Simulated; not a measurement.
# Te4Ce2, r2SCAN: a self-consistent calculation at fixed positions

Program: an electronic-structure code (development build), plane waves with its own PAW datasets. The cell matches entry 9008336 of the Crystallography Open Database, at 0.991 times its volume per atom.

## Input

Lengths are in Å, energies in eV and positions fractional. Keys for the starting density, mixing and convergence are left out.

```yaml
crystal:
  lattice:
    - [4.50611684, 0.0, 0.0]
    - [0.0, 4.50611684, 0.0]
    - [0.0, 0.0, 9.09198797]
  atoms:
    - { symbol: Te, position: [0.0, 0.0, 0.0], spin: 0.0 }
    - { symbol: Te, position: [0.5, 0.5, 0.0], spin: 0.0 }
    - { symbol: Te, position: [0.5, 0.0, 0.625], spin: 0.0 }
    - { symbol: Te, position: [0.0, 0.5, 0.375], spin: 0.0 }
    - { symbol: Ce, position: [0.5, 0.0, 0.26], spin: 1.0 }
    - { symbol: Ce, position: [0.0, 0.5, 0.74], spin: -1.0 }
kpoints:
  mp_grid: { grid: [4, 4, 2], shift: [0.5, 0.5, 0.0] }
magnetization:
  spin_polarized: true
scf:
  occupations: { method: fermi_dirac }
hamiltonian:
  pseudopotentials: { kind: paw }
  xc: r2scan
basis:
  ecutwfc: 500
```

## Result

- Free energy: -41167.6175 eV per cell, -6861.2696 eV per atom (its zero depends on the PAW datasets)
- Energy extrapolated to zero smearing: -41167.5697 eV per cell
- Valence electrons: 88
- k-points at the start of the run: 6
- Spin: collinear
- Total spin moment of the cell: about 0.0 μB

Electrons near each atom are the smooth valence density's integral over a sphere (radii in Å: Te 1.40, Ce 1.40). The spheres may overlap, only waves up to 11 Å⁻¹ are summed, and the values aren't ionic charges. The spin moments are the program's own, from other spheres that don't overlap.

| Atom | Electrons | Spin moment, μB |
|---|---|---|
| Te 1 | 14.16 | 0.00 |
| Te 2 | 14.16 | 0.00 |
| Te 3 | 14.19 | 0.02 |
| Te 4 | 14.19 | -0.02 |
| Ce 5 | 9.25 | 0.99 |
| Ce 6 | 9.25 | -0.99 |

Long-wave Fourier components of the smooth valence density, as its integral over the cell times exp(-iG·r), in electrons:

| h k l | d, Å | Re | Im |
|---|---|---|---|
| 0 0 1 | 9.092 | 7.32 | 0.00 |
| 0 0 2 | 4.546 | 9.81 | 0.00 |
| 0 1 1 | 4.037 | 0.00 | 3.16 |
| 0 1 -1 | 4.037 | 0.00 | -3.16 |
| 1 0 1 | 4.037 | 0.00 | -3.16 |
| 1 0 -1 | 4.037 | 0.00 | 3.16 |
| 0 1 2 | 3.200 | 0.00 | -18.7 |
| 0 1 -2 | 3.200 | 0.00 | 18.7 |
| 1 0 2 | 3.200 | 0.00 | 18.7 |
| 1 0 -2 | 3.200 | 0.00 | -18.7 |
| 1 1 0 | 3.186 | -10.1 | 0.00 |
| 1 -1 0 | 3.186 | -10.1 | 0.00 |
| 0 0 3 | 3.031 | 33.9 | 0.00 |
| 1 1 1 | 3.007 | 32.7 | 0.00 |

This state isn't known to be the ground state. An open f shell has many self-consistent states, and a run often ends in a higher one.
